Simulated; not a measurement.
# Hg4Tb4, PBE +U: a self-consistent calculation at fixed positions

Program: an electronic-structure code (development build), plane waves with its own PAW datasets. The cell is strained, with displaced atoms. It was generated, and needn't be a real material.

## Input

Lengths are in Å, energies in eV and positions fractional. Keys for the starting density, mixing and convergence are left out.

```yaml
crystal:
  lattice:
    - [3.75608, 3.691313, -3.596457]
    - [-3.72838, 3.779676, 3.712522]
    - [3.807453, 0.071883, 3.719712]
  atoms:
    - { symbol: Hg, position: [0.023202, 0.95836, 0.074284], spin: 0.0 }
    - { symbol: Hg, position: [0.436037, 0.505781, 0.990958], spin: 0.0 }
    - { symbol: Hg, position: [0.684371, 0.244312, 0.537832], spin: 0.0 }
    - { symbol: Hg, position: [0.283109, 0.872844, 0.418163], spin: 0.0 }
    - { symbol: Tb, position: [0.269206, 0.270474, 0.556446], spin: 6.0 }
    - { symbol: Tb, position: [0.753755, 0.736735, 0.430452], spin: 6.0 }
    - { symbol: Tb, position: [0.563423, 0.012846, 0.020223], spin: 6.0 }
    - { symbol: Tb, position: [0.012708, 0.44272, 0.014259], spin: 6.0 }
kpoints:
  mp_grid: { grid: [3, 3, 4], shift: [0.5, 0.0, 0.0] }
magnetization:
  spin_polarized: true
scf:
  occupations: { method: fermi_dirac, width: 0.0237 }
hamiltonian:
  pseudopotentials: { kind: paw }
  xc: pbe
  hubbard:
    projectors: all-electron-ortho-atomic
    sites: [{ species: Tb, l: f, u_eff: 5.18 }]
basis:
  ecutwfc: 420
```

## Result

- Free energy: -95027.1603 eV per cell, -11878.3950 eV per atom (its zero depends on the PAW datasets)
- Energy extrapolated to zero smearing: -95027.1541 eV per cell
- Valence electrons: 156
- k-points at the start of the run: 19
- Spin: collinear
- Total spin moment of the cell: about 25.6 μB

Electrons near each atom are the smooth valence density's integral over a sphere (radii in Å: Hg 1.40, Tb 1.40). The spheres may overlap, only waves up to 11 Å⁻¹ are summed, and the values aren't ionic charges. The spin moments are the program's own, from other spheres that don't overlap.

| Atom | Electrons | Spin moment, μB |
|---|---|---|
| Hg 1 | 18.82 | 0.01 |
| Hg 2 | 18.81 | 0.01 |
| Hg 3 | 18.79 | 0.01 |
| Hg 4 | 18.83 | 0.00 |
| Tb 5 | 16.84 | 6.10 |
| Tb 6 | 16.75 | 6.07 |
| Tb 7 | 16.80 | 6.08 |
| Tb 8 | 16.78 | 6.12 |

Long-wave Fourier components of the smooth valence density, as its integral over the cell times exp(-iG·r), in electrons:

| h k l | d, Å | Re | Im |
|---|---|---|---|
| 0 1 0 | 6.128 | 9.90 | -6.84 |
| 1 0 0 | 6.028 | -9.85 | -5.42 |
| 0 0 1 | 5.320 | 3.14 | -15.6 |
| 1 -1 0 | 5.229 | 3.02 | -4.83 |
| 1 0 1 | 4.062 | 10.6 | -11.7 |
| 0 1 1 | 4.034 | 12.5 | -9.54 |
| 0 1 -1 | 4.000 | -29.0 | 17.0 |
| 1 0 -1 | 3.920 | 10.3 | 3.83 |
| 1 -1 1 | 3.774 | -4.92 | 23.5 |
| 1 1 0 | 3.734 | -1.23 | 6.14 |
| 1 -1 -1 | 3.685 | 5.31 | 24.6 |
| 1 -2 0 | 3.180 | -16.8 | -29.0 |
| 2 -1 0 | 3.138 | 6.02 | -15.3 |
| 1 1 1 | 3.096 | -1.51 | 7.45 |

This state isn't known to be the ground state. An open f shell has many self-consistent states, and a run often ends in a higher one.
